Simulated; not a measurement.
# Tl2Ag2K4, PBE: a self-consistent calculation at fixed positions

Program: an electronic-structure code (development build), plane waves with its own PAW datasets. The cell is a known structure type with other elements put in, then strained and with its atoms displaced. It was generated, and needn't be a real material.

## Input

Lengths are in Å, energies in eV and positions fractional. Keys for the starting density, mixing and convergence are left out.

```yaml
crystal:
  lattice:
    - [5.547449, 4.357646, 0.048529]
    - [5.22383, -3.94984, -0.042839]
    - [-0.003411, -0.069017, -6.41491]
  atoms:
    - { symbol: Tl, position: [0.23123, 0.762591, 0.760686] }
    - { symbol: Tl, position: [0.774567, 0.217405, 0.249152] }
    - { symbol: Ag, position: [0.495101, 0.487893, 0.011563] }
    - { symbol: Ag, position: [0.510727, 0.491513, 0.530546] }
    - { symbol: K, position: [0.663287, 0.009266, 0.755387] }
    - { symbol: K, position: [0.328027, 0.987096, 0.221915] }
    - { symbol: K, position: [0.973508, 0.69429, 0.266578] }
    - { symbol: K, position: [0.005994, 0.334107, 0.778411] }
kpoints:
  mp_grid: { grid: [3, 3, 3], shift: [0.0, 0.5, 0.0] }
magnetization:
  spin_polarized: false
scf:
  occupations: { method: fermi_dirac }
  lower_state_search: "off"
hamiltonian:
  pseudopotentials: { kind: paw }
  xc: pbe
basis:
  ecutwfc: 420
```

## Result

- Free energy: -44220.3320 eV per cell, -5527.5415 eV per atom (its zero depends on the PAW datasets)
- Energy extrapolated to zero smearing: -44220.2399 eV per cell
- Valence electrons: 100
- k-points at the start of the run: 14
- Spin: not polarised

Electrons near each atom are the smooth valence density's integral over a sphere (radii in Å: Tl 1.40, Ag 1.40, K 1.40). The spheres may overlap, only waves up to 11 Å⁻¹ are summed, and the values aren't ionic charges.

| Atom | Electrons |
|---|---|
| Tl 1 | 11.34 |
| Tl 2 | 11.32 |
| Ag 3 | 18.04 |
| Ag 4 | 17.99 |
| K 5 | 7.84 |
| K 6 | 7.84 |
| K 7 | 7.84 |
| K 8 | 7.84 |

Long-wave Fourier components of the smooth valence density, as its integral over the cell times exp(-iG·r), in electrons:

| h k l | d, Å | Re | Im |
|---|---|---|---|
| 1 0 0 | 6.821 | -24.1 | 1.37 |
| 0 0 1 | 6.414 | 3.22 | 2.05 |
| 0 1 0 | 6.332 | -22.6 | -1.30 |
| 1 1 0 | 5.374 | 40.6 | 2.42 |
| 1 0 -1 | 4.714 | -9.35 | -0.57 |
| 1 0 1 | 4.632 | 8.54 | -5.70 |
| 0 1 1 | 4.544 | -5.35 | -5.32 |
| 0 1 -1 | 4.469 | 7.01 | 2.61 |
| 1 -1 0 | 4.144 | 1.73 | -1.84 |
| 1 1 1 | 4.119 | -0.31 | 0.60 |
| 1 1 -1 | 4.119 | 0.30 | -1.55 |
| 1 -1 -1 | 3.516 | 13.9 | 2.24 |
| 1 -1 1 | 3.447 | -16.3 | 1.20 |
| 2 0 0 | 3.410 | 17.5 | 0.63 |

This state isn't known to be the ground state.
